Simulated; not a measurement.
# Nd2Cr2As2O2, PBE: a self-consistent calculation at fixed positions

Program: an electronic-structure code (development build), plane waves with its own PAW datasets. The cell is strained, with displaced atoms. It was generated, and needn't be a real material.

## Input

Lengths are in Å, energies in eV and positions fractional. Keys for the starting density, mixing and convergence are left out.

```yaml
crystal:
  lattice:
    - [4.095541, 0.023997, 0.021586]
    - [0.023997, 4.039264, -0.072609]
    - [0.048261, -0.162336, 8.907477]
  atoms:
    - { symbol: Nd, position: [0.27425, 0.245106, 0.137078] }
    - { symbol: Nd, position: [0.716264, 0.738848, 0.869825] }
    - { symbol: Cr, position: [0.770092, 0.275704, 0.465312] }
    - { symbol: Cr, position: [0.276449, 0.771555, 0.491194] }
    - { symbol: As, position: [0.252772, 0.2684, 0.660794] }
    - { symbol: As, position: [0.699244, 0.756258, 0.355734] }
    - { symbol: O, position: [0.747479, 0.266741, 0.000798] }
    - { symbol: O, position: [0.219349, 0.742902, 0.999392] }
kpoints:
  mp_grid: { grid: [5, 5, 2], shift: [0.5, 0.5, 0.0] }
magnetization:
  spin_polarized: false
scf:
  occupations: { method: fermi_dirac }
  lower_state_search: "off"
hamiltonian:
  pseudopotentials: { kind: paw }
  xc: pbe
basis:
  ecutwfc: 420
```

## Result

- Free energy: -32268.1471 eV per cell, -4033.5184 eV per atom (its zero depends on the PAW datasets)
- Energy extrapolated to zero smearing: -32267.4893 eV per cell
- Valence electrons: 98
- k-points at the start of the run: 26
- Spin: not polarised

Electrons near each atom are the smooth valence density's integral over a sphere (radii in Å: Nd 1.40, Cr 1.40, As 1.40, O 0.95). The spheres may overlap, only waves up to 11 Å⁻¹ are summed, and the values aren't ionic charges.

| Atom | Electrons |
|---|---|
| Nd 1 | 11.54 |
| Nd 2 | 11.57 |
| Cr 3 | 13.55 |
| Cr 4 | 13.64 |
| As 5 | 14.13 |
| As 6 | 14.75 |
| O 7 | 5.68 |
| O 8 | 5.67 |

Long-wave Fourier components of the smooth valence density, as the integral over the cell of the density times exp(-iG·r), in electrons:

| h k l | d, Å | Re | Im |
|---|---|---|---|
| 0 0 1 | 8.903 | -14.1 | -3.13 |
| 0 0 2 | 4.451 | 22.2 | 7.09 |
| 1 0 0 | 4.095 | -6.76 | -0.55 |
| 0 1 0 | 4.037 | -2.33 | 0.10 |
| 1 0 1 | 3.736 | 9.54 | 1.99 |
| 0 1 -1 | 3.728 | -4.88 | 0.78 |
| 1 0 -1 | 3.705 | -6.21 | -2.30 |
| 0 1 1 | 3.627 | 4.29 | -2.78 |
| 0 1 -2 | 3.046 | 29.0 | 3.20 |
| 1 0 2 | 3.030 | -32.9 | -1.00 |
| 1 0 -2 | 2.997 | 35.3 | 4.99 |
| 0 0 3 | 2.968 | 1.05 | -9.57 |
| 0 1 2 | 2.938 | -28.7 | 3.64 |
| 1 1 0 | 2.893 | -5.20 | -7.12 |

This state isn't known to be the ground state. Spin polarisation was switched off, and a magnetic state may lie much lower.
